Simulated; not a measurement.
# KF6Rb2, PBE: a self-consistent calculation at fixed positions

Program: an electronic-structure code (development build), plane waves with its own PAW datasets. The cell is a slab in vacuum. It was generated, and needn't be a real material.

## Input

Lengths are in Å, energies in eV and positions fractional. Keys for the starting density, mixing and convergence are left out.

```yaml
crystal:
  lattice:
    - [6.189595, 0.0, 0.0]
    - [0.135084, 11.703225, 0.0]
    - [0.0, 0.0, 12.682027]
  atoms:
    - { symbol: K, position: [0.74671, 0.2084, 0.087034] }
    - { symbol: F, position: [0.499079, 0.31588, 0.042639] }
    - { symbol: F, position: [0.99509, 0.311215, 0.044258] }
    - { symbol: F, position: [0.25066, 0.516737, 0.133229] }
    - { symbol: F, position: [0.988454, 0.106916, 0.130634] }
    - { symbol: F, position: [0.247161, 0.897031, 0.043715] }
    - { symbol: F, position: [0.489692, 0.106504, 0.13189] }
    - { symbol: Rb, position: [0.763475, 0.881765, 0.083669] }
    - { symbol: Rb, position: [0.74322, 0.537712, 0.101788] }
kpoints:
  mp_grid: { grid: [3, 2, 1], shift: [0.0, 0.0, 0.0] }
magnetization:
  spin_polarized: false
scf:
  occupations: { method: fermi_dirac }
  lower_state_search: "off"
hamiltonian:
  pseudopotentials: { kind: paw }
  xc: pbe
basis:
  ecutwfc: 420
```

## Result

- Free energy: -12915.9079 eV per cell, -1435.1009 eV per atom (its zero depends on the PAW datasets)
- Energy extrapolated to zero smearing: -12915.6523 eV per cell
- Valence electrons: 69
- k-points at the start of the run: 4
- Spin: not polarised

Electrons near each atom are the smooth valence density's integral over a sphere (radii in Å: K 1.40, F 0.96, Rb 1.40). The spheres may overlap, only waves up to 11 Å⁻¹ are summed, and the values aren't ionic charges.

| Atom | Electrons |
|---|---|
| K 1 | 8.49 |
| F 2 | 6.51 |
| F 3 | 6.52 |
| F 4 | 6.49 |
| F 5 | 6.53 |
| F 6 | 6.49 |
| F 7 | 6.51 |
| Rb 8 | 7.41 |
| Rb 9 | 7.41 |

Long-wave Fourier components of the smooth valence density, as its integral over the cell times exp(-iG·r), in electrons:

| h k l | d, Å | Re | Im |
|---|---|---|---|
| 0 0 1 | 12.682 | 55.7 | -34.8 |
| 0 1 0 | 11.703 | 4.45 | -17.5 |
| 0 1 1 | 8.601 | -4.89 | -16.7 |
| 0 1 -1 | 8.601 | 12.0 | -12.0 |
| 0 0 2 | 6.341 | 24.7 | -50.6 |
| 1 0 0 | 6.189 | 0.22 | 7.60 |
| 0 2 0 | 5.852 | 2.60 | 1.74 |
| 0 1 2 | 5.575 | -11.0 | -10.4 |
| 0 1 -2 | 5.575 | 13.8 | -3.34 |
| 1 0 1 | 5.562 | 4.51 | 6.30 |
| 1 0 -1 | 5.562 | -4.02 | 6.44 |
| 1 1 0 | 5.497 | 6.74 | 2.01 |
| 1 -1 0 | 5.445 | -4.88 | 1.13 |
| 0 2 1 | 5.313 | -7.35 | 0.22 |

This state isn't known to be the ground state.
